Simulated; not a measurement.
# Rb2Au2Se2, r2SCAN: a self-consistent calculation at fixed positions

Program: an electronic-structure code (development build), plane waves with its own PAW datasets. The cell is a known structure type with other elements put in, at an estimated volume. It was generated, and needn't be a real material.

## Input

Lengths are in Å, energies in eV and positions fractional. Keys for the starting density, mixing and convergence are left out.

```yaml
crystal:
  lattice:
    - [3.358368, 4.107033, 0.0]
    - [3.358368, -4.107033, 0.0]
    - [0.0, 0.0, -6.673232]
  atoms:
    - { symbol: Rb, position: [0.3753, 0.6247, 0.75] }
    - { symbol: Rb, position: [0.6247, 0.3753, 0.25] }
    - { symbol: Au, position: [0.0, 0.0, 0.0] }
    - { symbol: Au, position: [0.0, 0.0, 0.5] }
    - { symbol: Se, position: [0.8, 0.2, 0.75] }
    - { symbol: Se, position: [0.2, 0.8, 0.25] }
kpoints:
  mp_grid: { grid: [4, 4, 3], shift: [0.5, 0.5, 0.5] }
magnetization:
  spin_polarized: false
scf:
  occupations: { method: fermi_dirac }
  lower_state_search: "off"
hamiltonian:
  pseudopotentials: { kind: paw }
  xc: r2scan
basis:
  ecutwfc: 500
```

## Result

- Free energy: -43844.1584 eV per cell, -7307.3597 eV per atom (its zero depends on the PAW datasets)
- Energy extrapolated to zero smearing: -43844.1584 eV per cell
- Valence electrons: 88
- k-points at the start of the run: 12
- Spin: not polarised

Electrons near each atom are the smooth valence density's integral over a sphere (radii in Å: Rb 1.40, Au 1.40, Se 1.40). The spheres may overlap, only waves up to 11 Å⁻¹ are summed, and the values aren't ionic charges.

| Atom | Electrons |
|---|---|
| Rb 1 | 7.48 |
| Rb 2 | 7.48 |
| Au 3 | 18.03 |
| Au 4 | 18.03 |
| Se 5 | 15.35 |
| Se 6 | 15.35 |

Long-wave Fourier components of the smooth valence density, as its integral over the cell times exp(-iG·r), in electrons:

| h k l | d, Å | Re | Im |
|---|---|---|---|
| 0 1 0 | 5.200 | 31.4 | 0.00 |
| 1 0 0 | 5.200 | 31.4 | 0.00 |
| 1 -1 0 | 4.107 | 8.09 | 0.00 |
| 0 1 1 | 4.102 | 16.5 | 0.00 |
| 0 1 -1 | 4.102 | -16.5 | 0.00 |
| 1 0 1 | 4.102 | -16.5 | 0.00 |
| 1 0 -1 | 4.102 | 16.5 | 0.00 |
| 1 -1 1 | 3.498 | -23.8 | 0.00 |
| 1 -1 -1 | 3.498 | 23.8 | 0.00 |
| 1 1 0 | 3.358 | 58.1 | 0.00 |
| 0 0 2 | 3.337 | -7.32 | 0.00 |
| 0 1 2 | 2.808 | 21.2 | 0.00 |
| 0 1 -2 | 2.808 | 21.2 | 0.00 |
| 1 0 2 | 2.808 | 21.2 | 0.00 |

This state isn't known to be the ground state.
